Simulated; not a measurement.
# P2Na6, PBE: a self-consistent calculation at fixed positions

Program: an electronic-structure code (development build), plane waves with its own PAW datasets. The cell is a known structure type with other elements put in, then strained and with its atoms displaced. It was generated, and needn't be a real material.

## Input

Lengths are in Å, energies in eV and positions fractional. Keys for the starting density, mixing and convergence are left out.

```yaml
crystal:
  lattice:
    - [4.98852, -0.033654, 0.042306]
    - [-2.523405, 4.308943, -0.002379]
    - [0.074793, 0.038325, 8.792165]
  atoms:
    - { symbol: P, position: [0.345947, 0.670751, 0.225034] }
    - { symbol: P, position: [0.761901, 0.401754, 0.756678] }
    - { symbol: Na, position: [0.008049, 0.04363, 0.27437] }
    - { symbol: Na, position: [0.964759, 0.026364, 0.729295] }
    - { symbol: Na, position: [0.292302, 0.707343, 0.591087] }
    - { symbol: Na, position: [0.617312, 0.278038, 0.070488] }
    - { symbol: Na, position: [0.310545, 0.66722, 0.893943] }
    - { symbol: Na, position: [0.702254, 0.34099, 0.413858] }
kpoints:
  mp_grid: { grid: [4, 4, 2], shift: [0.5, 0.0, 0.0] }
magnetization:
  spin_polarized: false
scf:
  occupations: { method: fermi_dirac }
  lower_state_search: "off"
hamiltonian:
  pseudopotentials: { kind: paw }
  xc: pbe
basis:
  ecutwfc: 420
```

## Result

- Free energy: -10431.8296 eV per cell, -1303.9787 eV per atom (its zero depends on the PAW datasets)
- Energy extrapolated to zero smearing: -10431.8285 eV per cell
- Valence electrons: 64
- k-points at the start of the run: 16
- Spin: not polarised

Electrons near each atom are the smooth valence density's integral over a sphere (radii in Å: P 1.39, Na 1.40). The spheres may overlap, only waves up to 11 Å⁻¹ are summed, and the values aren't ionic charges.

| Atom | Electrons |
|---|---|
| P 1 | 4.27 |
| P 2 | 4.39 |
| Na 3 | 8.35 |
| Na 4 | 8.41 |
| Na 5 | 8.34 |
| Na 6 | 8.30 |
| Na 7 | 8.35 |
| Na 8 | 8.27 |

Long-wave Fourier components of the smooth valence density, as its integral over the cell times exp(-iG·r), in electrons:

| h k l | d, Å | Re | Im |
|---|---|---|---|
| 0 0 1 | 8.791 | -1.53 | 1.88 |
| 0 0 2 | 4.396 | -7.98 | 0.84 |
| 1 -1 0 | 4.338 | -9.40 | 2.49 |
| 0 1 0 | 4.292 | -0.83 | -2.22 |
| 1 0 0 | 4.287 | 0.66 | -0.08 |
| 1 -1 1 | 3.906 | -7.33 | -2.78 |
| 1 0 1 | 3.883 | 0.62 | 1.10 |
| 1 -1 -1 | 3.874 | 7.37 | 3.32 |
| 0 1 1 | 3.870 | -11.7 | -2.92 |
| 0 1 -1 | 3.843 | 9.19 | 0.15 |
| 1 0 -1 | 3.825 | -12.2 | -3.74 |
| 1 -1 2 | 3.104 | -19.0 | -6.68 |
| 1 0 2 | 3.099 | -19.5 | 2.18 |
| 0 1 2 | 3.084 | -13.3 | -3.97 |

This state isn't known to be the ground state.
